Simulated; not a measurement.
# Pd2Cl2FeKF3, PBE +U: a self-consistent calculation at fixed positions

Program: an electronic-structure code (development build), plane waves with its own PAW datasets. The cell is a stack of two films. It was generated, and needn't be a real material.

## Input

Lengths are in Å, energies in eV and positions fractional. Keys for the starting density, mixing and convergence are left out.

```yaml
crystal:
  lattice:
    - [4.785601, 0.073224, -0.034092]
    - [0.061124, 3.885167, -0.02871]
    - [-0.060408, -0.060942, 8.32618]
  atoms:
    - { symbol: Pd, position: [0.374281, 0.408093, 0.12153], spin: 1.0 }
    - { symbol: Pd, position: [0.874704, 0.905707, 0.363625], spin: -1.0 }
    - { symbol: Cl, position: [0.867544, 0.388053, 0.122453] }
    - { symbol: Cl, position: [0.365694, 0.900105, 0.363992] }
    - { symbol: Fe, position: [0.081278, 0.617543, 0.864768], spin: -4.0 }
    - { symbol: K, position: [0.578463, 0.115144, 0.629682] }
    - { symbol: F, position: [0.071901, 0.119836, 0.855453] }
    - { symbol: F, position: [0.066498, 0.5992, 0.637472] }
    - { symbol: F, position: [0.587779, 0.625352, 0.856854] }
kpoints:
  mp_grid: { grid: [4, 5, 2], shift: [0.5, 0.5, 0.5] }
magnetization:
  spin_polarized: true
scf:
  occupations: { method: fermi_dirac }
hamiltonian:
  pseudopotentials: { kind: paw }
  xc: pbe
  hubbard: { projectors: atomic, sites: [{ species: Fe, l: d, u_eff: 3.75 }] }
basis:
  ecutwfc: 420
```

## Result

- Free energy: -24547.6030 eV per cell, -2727.5114 eV per atom (its zero depends on the PAW datasets)
- Energy extrapolated to zero smearing: -24547.5327 eV per cell
- Valence electrons: 96
- k-points at the start of the run: 20
- Spin: collinear
- Total spin moment of the cell: about -4.1 μB

Electrons near each atom are the smooth valence density's integral over a sphere (radii in Å: Pd 1.40, Cl 1.28, Fe 1.40, K 1.40, F 0.96). The spheres may overlap, only waves up to 11 Å⁻¹ are summed, and the values aren't ionic charges. The spin moments are the program's own, from other spheres that don't overlap.

| Atom | Electrons | Spin moment, μB |
|---|---|---|
| Pd 1 | 17.12 | -0.07 |
| Pd 2 | 17.12 | 0.02 |
| Cl 3 | 6.30 | -0.02 |
| Cl 4 | 6.33 | 0.00 |
| Fe 5 | 15.52 | -3.36 |
| K 6 | 7.94 | 0.00 |
| F 7 | 6.76 | -0.07 |
| F 8 | 6.70 | -0.06 |
| F 9 | 6.66 | -0.03 |

Eigenvalues of the Hubbard occupation matrices (spin up; spin down):

- Fe 5 3d: 0.06 0.09 0.10 0.22 0.90; 0.99 0.99 0.99 1.00 1.00

Long-wave Fourier components of the smooth valence density, as its integral over the cell times exp(-iG·r), in electrons:

| h k l | d, Å | Re | Im |
|---|---|---|---|
| 0 0 1 | 8.325 | 9.88 | -0.54 |
| 1 0 0 | 4.784 | 12.0 | -5.47 |
| 1 0 -1 | 4.173 | -5.99 | -21.5 |
| 0 0 2 | 4.162 | -7.84 | 12.2 |
| 1 0 1 | 4.123 | 2.82 | -4.60 |
| 0 1 0 | 3.884 | -9.48 | 8.13 |
| 0 1 -1 | 3.539 | -19.7 | 0.60 |
| 0 1 1 | 3.500 | -30.6 | -15.6 |
| 1 0 -2 | 3.162 | 3.20 | -22.0 |
| 1 0 2 | 3.119 | -9.43 | 21.2 |
| 1 1 0 | 3.062 | -0.83 | 26.0 |
| 1 -1 0 | 2.970 | 5.27 | 1.75 |
| 1 1 -1 | 2.893 | -1.71 | 1.20 |
| 0 1 -2 | 2.860 | 23.0 | -19.2 |

This state isn't known to be the ground state.
